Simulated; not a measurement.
# LuCl2, LC-ωPBE: a self-consistent calculation at fixed positions

Program: an electronic-structure code (development build), plane waves with its own PAW datasets. The system is an isolated atom, molecule or cluster in a periodic box.

## Input

Lengths are in Å, energies in eV and positions fractional. Keys for the starting density, mixing and convergence are left out.

```yaml
crystal:
  lattice:
    - [10.768345, 0.0, 0.0]
    - [0.0, 10.678324, 0.0]
    - [0.0, 0.0, 13.757189]
  atoms:
    - { symbol: Lu, position: [0.50444864, 0.491310954, 0.498154155] }
    - { symbol: Cl, position: [0.59086041, 0.587411247, 0.679748796] }
    - { symbol: Cl, position: [0.40913959, 0.412588753, 0.320251204] }
kpoints:
  mp_grid: { grid: [1, 1, 1], shift: [0, 0, 0] }
magnetization:
  spin_polarized: false
scf:
  occupations: { method: fermi_dirac }
hamiltonian:
  pseudopotentials: { kind: paw }
  xc: lc_wpbe
total_charge: -1
basis:
  ecutwfc: 420
```

## Result

- Free energy: -16891.3440 eV per cell, -5630.4480 eV per atom (its zero depends on the PAW datasets)
- Valence electrons: 40
- k-points at the start of the run: 1
- Spin: not polarised

Electrons near each atom are the smooth valence density's integral over a sphere (radii in Å: Lu 1.40, Cl 1.28). The spheres may overlap, only waves up to 11 Å⁻¹ are summed, and the values aren't ionic charges.

| Atom | Electrons |
|---|---|
| Lu 1 | 22.53 |
| Cl 2 | 6.20 |
| Cl 3 | 6.20 |

Long-wave Fourier components of the smooth valence density, as its integral over the cell times exp(-iG·r), in electrons:

| h k l | d, Å | Re | Im |
|---|---|---|---|
| 0 0 1 | 13.757 | -30.4 | -0.26 |
| 1 0 0 | 10.768 | -35.7 | 0.69 |
| 0 1 0 | 10.678 | -35.8 | -1.31 |
| 1 0 1 | 8.480 | 21.5 | -0.41 |
| 1 0 -1 | 8.480 | 34.8 | -0.92 |
| 0 1 1 | 8.435 | 21.7 | 1.54 |
| 0 1 -1 | 8.435 | 34.6 | 1.02 |
| 1 1 0 | 7.582 | 28.7 | 0.60 |
| 1 -1 0 | 7.582 | 36.1 | -1.91 |
| 0 0 2 | 6.879 | 14.3 | 0.52 |
| 1 1 1 | 6.641 | -14.3 | -0.85 |
| 1 1 -1 | 6.641 | -35.2 | -0.34 |
| 1 -1 1 | 6.641 | -27.5 | 1.62 |
| 1 -1 -1 | 6.641 | -28.0 | 2.11 |

This state isn't known to be the ground state.
